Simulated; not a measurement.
# CrF6MgAg2Fe2S4, a composed functional: a self-consistent calculation at fixed positions

Program: an electronic-structure code (development build), plane waves with its own PAW datasets. The cell is a stack of two films. It was generated, and needn't be a real material.

## Input

Lengths are in Å, energies in eV and positions fractional. Keys for the starting density, mixing and convergence are left out.

```yaml
crystal:
  lattice:
    - [5.371817, 0.196469, -0.184079]
    - [0.199915, 5.169633, 0.082323]
    - [-0.338122, 0.148606, 9.655056]
  atoms:
    - { symbol: Cr, position: [0.14329, 0.259913, 0.10764] }
    - { symbol: F, position: [0.84594, 0.066662, 0.070009] }
    - { symbol: F, position: [0.372283, 0.98056, 0.137932] }
    - { symbol: F, position: [0.783093, 0.762623, 0.291527] }
    - { symbol: F, position: [0.474088, 0.439196, 0.129482] }
    - { symbol: F, position: [0.971118, 0.542068, 0.072347] }
    - { symbol: F, position: [0.056296, 0.29479, 0.274721] }
    - { symbol: Mg, position: [0.675936, 0.740699, 0.098997] }
    - { symbol: Ag, position: [0.015971, 0.720648, 0.724799] }
    - { symbol: Ag, position: [0.547313, 0.716628, 0.451947] }
    - { symbol: Fe, position: [0.53413, 0.193033, 0.744434] }
    - { symbol: Fe, position: [0.034702, 0.190015, 0.449188] }
    - { symbol: S, position: [0.303426, 0.007616, 0.601074] }
    - { symbol: S, position: [0.744546, 0.964342, 0.895877] }
    - { symbol: S, position: [0.765974, 0.406092, 0.571818] }
    - { symbol: S, position: [0.329828, 0.473385, 0.895801] }
kpoints:
  mp_grid: { grid: [4, 4, 2], shift: [0.5, 0.5, 0.5] }
magnetization:
  spin_polarized: false
scf:
  occupations: { method: fermi_dirac, width: 0.0748 }
  lower_state_search: "off"
hamiltonian:
  pseudopotentials: { kind: paw }
  xc: { exchange: r2scan, correlation: pbe }
basis:
  ecutwfc: 500
```

## Result

- Free energy: -37966.6856 eV per cell, -2372.9179 eV per atom (its zero depends on the PAW datasets)
- Energy extrapolated to zero smearing: -37966.5540 eV per cell
- Valence electrons: 160
- k-points at the start of the run: 16
- Spin: not polarised

Electrons near each atom are the smooth valence density's integral over a sphere (radii in Å: Cr 1.40, F 0.96, Mg 1.40, Ag 1.40, Fe 1.40, S 1.32). The spheres may overlap, only waves up to 11 Å⁻¹ are summed, and the values aren't ionic charges.

| Atom | Electrons |
|---|---|
| Cr 1 | 15.07 |
| F 2 | 6.82 |
| F 3 | 6.79 |
| F 4 | 6.78 |
| F 5 | 6.77 |
| F 6 | 6.90 |
| F 7 | 6.88 |
| Mg 8 | 10.04 |
| Ag 9 | 17.99 |
| Ag 10 | 18.22 |
| Fe 11 | 15.98 |
| Fe 12 | 16.08 |
| S 13 | 5.62 |
| S 14 | 5.65 |
| S 15 | 5.58 |
| S 16 | 5.26 |

Long-wave Fourier components of the smooth valence density, as its integral over the cell times exp(-iG·r), in electrons:

| h k l | d, Å | Re | Im |
|---|---|---|---|
| 0 0 1 | 9.633 | 0.78 | -7.80 |
| 1 0 0 | 5.350 | 7.11 | 7.20 |
| 0 1 0 | 5.157 | 1.75 | -2.16 |
| 1 0 -1 | 4.825 | 1.04 | 3.22 |
| 0 0 2 | 4.817 | 1.51 | -24.5 |
| 0 1 1 | 4.614 | -7.16 | -3.02 |
| 1 0 1 | 4.542 | 2.11 | -6.91 |
| 0 1 -1 | 4.481 | 1.68 | -10.8 |
| 1 1 0 | 3.864 | -26.0 | -10.6 |
| 1 0 -2 | 3.713 | 3.52 | 5.77 |
| 1 1 -1 | 3.618 | 33.5 | 13.3 |
| 0 1 2 | 3.583 | -6.75 | 0.49 |
| 1 -1 0 | 3.578 | 20.5 | 11.8 |
| 1 1 1 | 3.556 | -53.3 | 41.7 |

This state isn't known to be the ground state.
